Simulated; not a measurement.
# I8Ti4, PBE: a self-consistent calculation at fixed positions

Program: an electronic-structure code (development build), plane waves with its own PAW datasets. The cell is a slab in vacuum. It was generated, and needn't be a real material.

## Input

Lengths are in Å, energies in eV and positions fractional. Keys for the starting density, mixing and convergence are left out.

```yaml
crystal:
  lattice:
    - [3.656096, 0.0, 0.0]
    - [0.037708, -6.654762, 0.0]
    - [0.0, 0.0, 22.601575]
  atoms:
    - { symbol: I, position: [0.287792, 0.988091, 0.289925] }
    - { symbol: I, position: [0.676711, 0.839824, 0.423912] }
    - { symbol: I, position: [0.178609, 0.322436, 0.445906] }
    - { symbol: I, position: [0.852034, 0.437053, 0.244016] }
    - { symbol: Ti, position: [0.305507, 0.591731, 0.361619] }
    - { symbol: Ti, position: [0.708544, 0.212535, 0.357598] }
    - { symbol: Ti, position: [0.186523, 0.193623, 0.040453] }
    - { symbol: Ti, position: [0.846731, 0.784868, 0.022191] }
    - { symbol: I, position: [0.210915, 0.601965, 0.093132] }
    - { symbol: I, position: [0.668983, 0.129973, 0.601921] }
    - { symbol: I, position: [0.199042, 0.710004, 0.573938] }
    - { symbol: I, position: [0.695993, 0.042083, 0.139246] }
kpoints:
  mp_grid: { grid: [5, 3, 1], shift: [0.5, 0.0, 0.0] }
magnetization:
  spin_polarized: false
scf:
  occupations: { method: fermi_dirac }
  lower_state_search: "off"
hamiltonian:
  pseudopotentials: { kind: paw }
  xc: pbe
basis:
  ecutwfc: 420
```

## Result

- Free energy: -70101.1099 eV per cell, -5841.7592 eV per atom (its zero depends on the PAW datasets)
- Energy extrapolated to zero smearing: -70100.8347 eV per cell
- Valence electrons: 184
- k-points at the start of the run: 8
- Spin: not polarised

Electrons near each atom are the smooth valence density's integral over a sphere (radii in Å: I 1.40, Ti 1.40). The spheres may overlap, only waves up to 11 Å⁻¹ are summed, and the values aren't ionic charges.

| Atom | Electrons |
|---|---|
| I 1 | 15.17 |
| I 2 | 15.18 |
| I 3 | 15.16 |
| I 4 | 15.06 |
| Ti 5 | 10.74 |
| Ti 6 | 10.82 |
| Ti 7 | 10.43 |
| Ti 8 | 10.71 |
| I 9 | 15.22 |
| I 10 | 14.92 |
| I 11 | 14.93 |
| I 12 | 15.06 |

Long-wave Fourier components of the smooth valence density, as its integral over the cell times exp(-iG·r), in electrons:

| h k l | d, Å | Re | Im |
|---|---|---|---|
| 0 0 1 | 22.602 | -29.9 | -73.9 |
| 0 0 2 | 11.301 | 25.9 | -15.9 |
| 0 0 3 | 7.534 | 21.8 | -17.1 |
| 0 1 0 | 6.655 | 11.2 | -0.97 |
| 0 1 1 | 6.384 | -6.68 | 6.41 |
| 0 1 -1 | 6.384 | 5.38 | 3.46 |
| 0 1 2 | 5.734 | 5.12 | 5.60 |
| 0 1 -2 | 5.734 | -4.82 | 21.3 |
| 0 0 4 | 5.650 | -24.2 | -31.1 |
| 0 1 3 | 4.988 | 11.0 | 5.02 |
| 0 1 -3 | 4.988 | 2.42 | -4.78 |
| 0 0 5 | 4.520 | 21.5 | -18.0 |
| 0 1 4 | 4.307 | 0.98 | -5.68 |
| 0 1 -4 | 4.307 | -22.0 | 2.00 |

This state isn't known to be the ground state.
